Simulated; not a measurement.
# InH, PBE with spin-orbit coupling: a self-consistent calculation at fixed positions

Program: an electronic-structure code (development build), plane waves with its own PAW datasets. The cell is a known structure type with other elements put in, then strained and with its atoms displaced. It was generated, and needn't be a real material.

## Input

Lengths are in Å, energies in eV and positions fractional. Keys for the starting density, mixing and convergence are left out.

```yaml
crystal:
  lattice:
    - [3.174834, 4.6e-05, 0.021879]
    - [4.6e-05, 3.226212, 0.000746]
    - [0.021879, 0.000746, 3.200423]
  atoms:
    - { symbol: In, position: [0.431505, 0.576997, 0.525869] }
    - { symbol: H, position: [0.019457, 0.935703, 0.951159] }
kpoints:
  mp_grid: { grid: [6, 6, 6], shift: [0.5, 0.5, 0.5] }
magnetization:
  noncollinear: true
  spin_orbit: true
scf:
  occupations: { method: fermi_dirac }
hamiltonian:
  pseudopotentials: { kind: paw_fr }
  xc: pbe
basis:
  ecutwfc: 420
```

## Result

- Free energy: -5614.6291 eV per cell, -2807.3146 eV per atom (its zero depends on the PAW datasets)
- Energy extrapolated to zero smearing: -5614.6185 eV per cell
- Valence electrons: 14
- k-points at the start of the run: 108
- Spin: spinor wavefunctions, with every site's spin moment under 0.01 μB

Electrons near each atom are the smooth valence density's integral over a sphere (radii in Å: In 1.40, H 0.66). The spheres may overlap, only waves up to 11 Å⁻¹ are summed, and the values aren't ionic charges.

| Atom | Electrons |
|---|---|
| In 1 | 11.35 |
| H 2 | 0.57 |

Long-wave Fourier components of the smooth valence density, as its integral over the cell times exp(-iG·r), in electrons:

| h k l | d, Å | Re | Im |
|---|---|---|---|
| 0 1 0 | 3.226 | -6.40 | 3.98 |
| 0 0 1 | 3.200 | -7.13 | 1.49 |
| 1 0 0 | 3.175 | -6.45 | -3.36 |
| 0 1 1 | 2.272 | 4.89 | -3.00 |
| 0 1 -1 | 2.272 | 5.88 | -1.72 |
| 1 0 1 | 2.269 | 5.95 | 1.59 |
| 1 1 0 | 2.263 | 6.12 | -0.15 |
| 1 -1 0 | 2.263 | 3.87 | 4.13 |
| 1 0 -1 | 2.239 | 5.05 | 2.83 |
| 1 1 1 | 1.857 | -3.87 | 1.11 |
| 1 -1 1 | 1.856 | -2.77 | -2.99 |
| 1 -1 -1 | 1.839 | -1.80 | -3.95 |
| 1 1 -1 | 1.839 | -3.82 | -0.47 |
| 0 2 0 | 1.613 | 2.03 | -2.54 |

This state isn't known to be the ground state.
